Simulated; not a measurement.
# Ti6C4Al2, PBE: a self-consistent calculation at fixed positions

Program: an electronic-structure code (development build), plane waves with its own PAW datasets. The cell is strained, with displaced atoms. It was generated, and needn't be a real material.

## Input

Lengths are in Å, energies in eV and positions fractional. Keys for the starting density, mixing and convergence are left out.

```yaml
crystal:
  lattice:
    - [1.487387, 2.616696, 0.01615]
    - [-1.499848, 2.62389, -0.009089]
    - [0.153878, 0.024855, 18.248665]
  atoms:
    - { symbol: Ti, position: [0.93802, 0.09689, 0.008199] }
    - { symbol: Ti, position: [0.002033, 0.013443, 0.490578] }
    - { symbol: C, position: [0.424852, 0.252159, 0.567113] }
    - { symbol: C, position: [0.589892, 0.725568, 0.079427] }
    - { symbol: C, position: [0.284497, 0.358652, 0.934835] }
    - { symbol: C, position: [0.589716, 0.55623, 0.422195] }
    - { symbol: Ti, position: [0.290546, 0.418544, 0.128344] }
    - { symbol: Ti, position: [0.686687, 0.634502, 0.631776] }
    - { symbol: Ti, position: [0.258765, 0.404875, 0.35564] }
    - { symbol: Ti, position: [0.727777, 0.661716, 0.867589] }
    - { symbol: Al, position: [0.004972, 0.989117, 0.247306] }
    - { symbol: Al, position: [0.073031, 0.031247, 0.752743] }
kpoints:
  mp_grid: { grid: [7, 7, 1], shift: [0.0, 0.5, 0.0] }
magnetization:
  spin_polarized: false
scf:
  occupations: { method: fermi_dirac }
  lower_state_search: "off"
hamiltonian:
  pseudopotentials: { kind: paw }
  xc: pbe
basis:
  ecutwfc: 420
```

## Result

- Free energy: -17081.8705 eV per cell, -1423.4892 eV per atom (its zero depends on the PAW datasets)
- Energy extrapolated to zero smearing: -17081.7851 eV per cell
- Valence electrons: 94
- k-points at the start of the run: 25
- Spin: not polarised

Electrons near each atom are the smooth valence density's integral over a sphere (radii in Å: Ti 1.40, C 1.06, Al 1.40). The spheres may overlap, only waves up to 11 Å⁻¹ are summed, and the values aren't ionic charges.

| Atom | Electrons |
|---|---|
| Ti 1 | 11.63 |
| Ti 2 | 11.70 |
| C 3 | 3.96 |
| C 4 | 4.25 |
| C 5 | 3.97 |
| C 6 | 4.18 |
| Ti 7 | 11.95 |
| Ti 8 | 11.36 |
| Ti 9 | 11.69 |
| Ti 10 | 11.43 |
| Al 11 | 2.35 |
| Al 12 | 2.27 |

Long-wave Fourier components of the smooth valence density, as its integral over the cell times exp(-iG·r), in electrons:

| h k l | d, Å | Re | Im |
|---|---|---|---|
| 0 0 1 | 18.247 | 0.97 | -2.26 |
| 0 0 2 | 9.123 | 21.4 | -0.26 |
| 0 0 3 | 6.082 | 1.48 | -2.29 |
| 0 0 4 | 4.562 | -18.1 | -3.48 |
| 0 0 5 | 3.649 | -3.41 | -2.50 |
| 0 0 6 | 3.041 | 13.8 | 2.54 |
| 1 1 0 | 2.620 | -1.15 | -0.47 |
| 0 0 7 | 2.607 | -0.98 | -5.09 |
| 0 1 0 | 2.600 | -10.0 | -1.69 |
| 1 1 1 | 2.595 | 10.3 | -2.90 |
| 1 1 -1 | 2.593 | -16.0 | 4.59 |
| 1 0 0 | 2.590 | 1.79 | 1.11 |
| 0 1 -1 | 2.579 | 9.19 | -3.61 |
| 1 0 1 | 2.570 | -15.1 | 0.44 |

This state isn't known to be the ground state.
